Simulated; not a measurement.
# Se2Pt, a composed functional: a self-consistent calculation at fixed positions

Program: an electronic-structure code (development build), plane waves with its own PAW datasets. The cell is a crystal's, with a point defect. It was generated, and needn't be a real material.

## Input

Lengths are in Å, energies in eV and positions fractional. Keys for the starting density, mixing and convergence are left out.

```yaml
crystal:
  lattice:
    - [3.691124, 0.093731, -0.038138]
    - [-1.764389, 3.164166, -0.001964]
    - [-0.05184, -0.033013, 5.263977]
  atoms:
    - { symbol: Se, position: [0.014545, 0.982641, 0.03405] }
    - { symbol: Pt, position: [0.308007, 0.633172, 0.229368] }
    - { symbol: Se, position: [0.678951, 0.34117, 0.753865] }
kpoints:
  mp_grid: { grid: [6, 6, 4], shift: [0.0, 0.5, 0.5] }
magnetization:
  spin_polarized: false
scf:
  occupations: { method: fermi_dirac, width: 0.0358 }
  lower_state_search: "off"
hamiltonian:
  pseudopotentials: { kind: paw }
  xc:
    exchange: { pbe: { weight: 1.0, kappa: 1.093, mu: 0.251 } }
    correlation: { pbe: { weight: 1.0, beta: 0.0741 } }
basis:
  ecutwfc: 420
```

## Result

- Free energy: -23548.2246 eV per cell, -7849.4082 eV per atom (its zero depends on the PAW datasets)
- Energy extrapolated to zero smearing: -23548.2215 eV per cell
- Valence electrons: 50
- k-points at the start of the run: 72
- Spin: not polarised

Electrons near each atom are the smooth valence density's integral over a sphere (radii in Å: Se 1.40, Pt 1.40). The spheres may overlap, only waves up to 11 Å⁻¹ are summed, and the values aren't ionic charges.

| Atom | Electrons |
|---|---|
| Se 1 | 15.58 |
| Pt 2 | 17.19 |
| Se 3 | 14.96 |

Long-wave Fourier components of the smooth valence density, as its integral over the cell times exp(-iG·r), in electrons:

| h k l | d, Å | Re | Im |
|---|---|---|---|
| 0 0 1 | 5.263 | 15.7 | -4.00 |
| 1 0 0 | 3.269 | 2.22 | -1.68 |
| 0 1 0 | 3.208 | -2.71 | 0.29 |
| 1 -1 0 | 3.129 | -0.15 | -1.61 |
| 1 0 -1 | 2.807 | 28.4 | 1.11 |
| 0 1 -1 | 2.754 | -7.36 | 2.93 |
| 1 0 1 | 2.748 | -9.36 | -5.00 |
| 0 1 1 | 2.724 | 24.9 | 0.77 |
| 1 -1 -1 | 2.703 | -7.92 | 1.94 |
| 1 -1 1 | 2.677 | 25.5 | -3.89 |
| 0 0 2 | 2.631 | -9.99 | -6.15 |
| 1 0 -2 | 2.074 | 15.5 | 1.08 |
| 0 1 -2 | 2.047 | 13.8 | 4.97 |
| 1 0 2 | 2.026 | 10.4 | -4.64 |

This state isn't known to be the ground state.
